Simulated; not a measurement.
# Os2LuB2, a composed functional: a self-consistent calculation at fixed positions

Program: an electronic-structure code (development build), plane waves with its own PAW datasets. The cell is a known structure type with other elements put in, at an estimated volume. It was generated, and needn't be a real material.

## Input

Lengths are in Å, energies in eV and positions fractional. Keys for the starting density, mixing and convergence are left out.

```yaml
crystal:
  lattice:
    - [0.0, 3.8343, 0.0]
    - [3.8343, 0.0, 0.0]
    - [1.91715, 1.91715, -4.455093]
  atoms:
    - { symbol: Os, position: [0.75, 0.25, 0.5] }
    - { symbol: Os, position: [0.25, 0.75, 0.5] }
    - { symbol: Lu, position: [0.0, 0.0, 0.0] }
    - { symbol: B, position: [0.375, 0.375, 0.25] }
    - { symbol: B, position: [0.625, 0.625, 0.75] }
kpoints:
  mp_grid: { grid: [3, 3, 2], shift: [0, 0, 0] }
magnetization:
  spin_polarized: false
scf:
  occupations: { method: fermi_dirac, width: 0.1353 }
hamiltonian:
  pseudopotentials: { kind: paw }
  xc:
    exchange: pbe
    correlation: pbe
    exx: { coeff: 0.292, omega: 0.163 }
basis:
  ecutwfc: 420
```

## Result

The hybrid ran on the mesh above. Its free energy and density were then corrected to a 5×5×4 mesh, by adding the change that a PBE run showed between the two meshes.

- Free energy: -37818.3765 eV per cell, -7563.6753 eV per atom (its zero depends on the PAW datasets)
- Valence electrons: 63
- k-points at the start of the run: 8
- Spin: not polarised

Electrons near each atom are the smooth valence density's integral over a sphere (radii in Å: Os 1.40, Lu 1.40, B 1.15). The spheres may overlap, only waves up to 11 Å⁻¹ are summed, and the values aren't ionic charges.

| Atom | Electrons |
|---|---|
| Os 1 | 15.33 |
| Os 2 | 15.33 |
| Lu 3 | 23.01 |
| B 4 | 3.02 |
| B 5 | 3.02 |

Long-wave Fourier components of the smooth valence density, as its integral over the cell times exp(-iG·r), in electrons:

| h k l | d, Å | Re | Im |
|---|---|---|---|
| 0 0 1 | 4.455 | -3.92 | 0.00 |
| 0 1 0 | 3.522 | 16.3 | 0.00 |
| 0 1 1 | 3.522 | 16.3 | 0.00 |
| 1 0 0 | 3.522 | 16.3 | 0.00 |
| 1 0 1 | 3.522 | 16.3 | 0.00 |
| 1 1 1 | 2.711 | 2.25 | 0.00 |
| 1 -1 0 | 2.711 | 2.23 | 0.00 |
| 0 1 2 | 2.348 | 15.7 | 0.00 |
| 0 1 -1 | 2.348 | 15.7 | 0.00 |
| 1 0 2 | 2.348 | 15.7 | 0.00 |
| 1 0 -1 | 2.348 | 15.7 | 0.00 |
| 1 1 0 | 2.316 | 27.4 | 0.00 |
| 1 1 2 | 2.316 | 27.4 | 0.00 |
| 1 -1 1 | 2.316 | 27.4 | 0.00 |

This state isn't known to be the ground state.
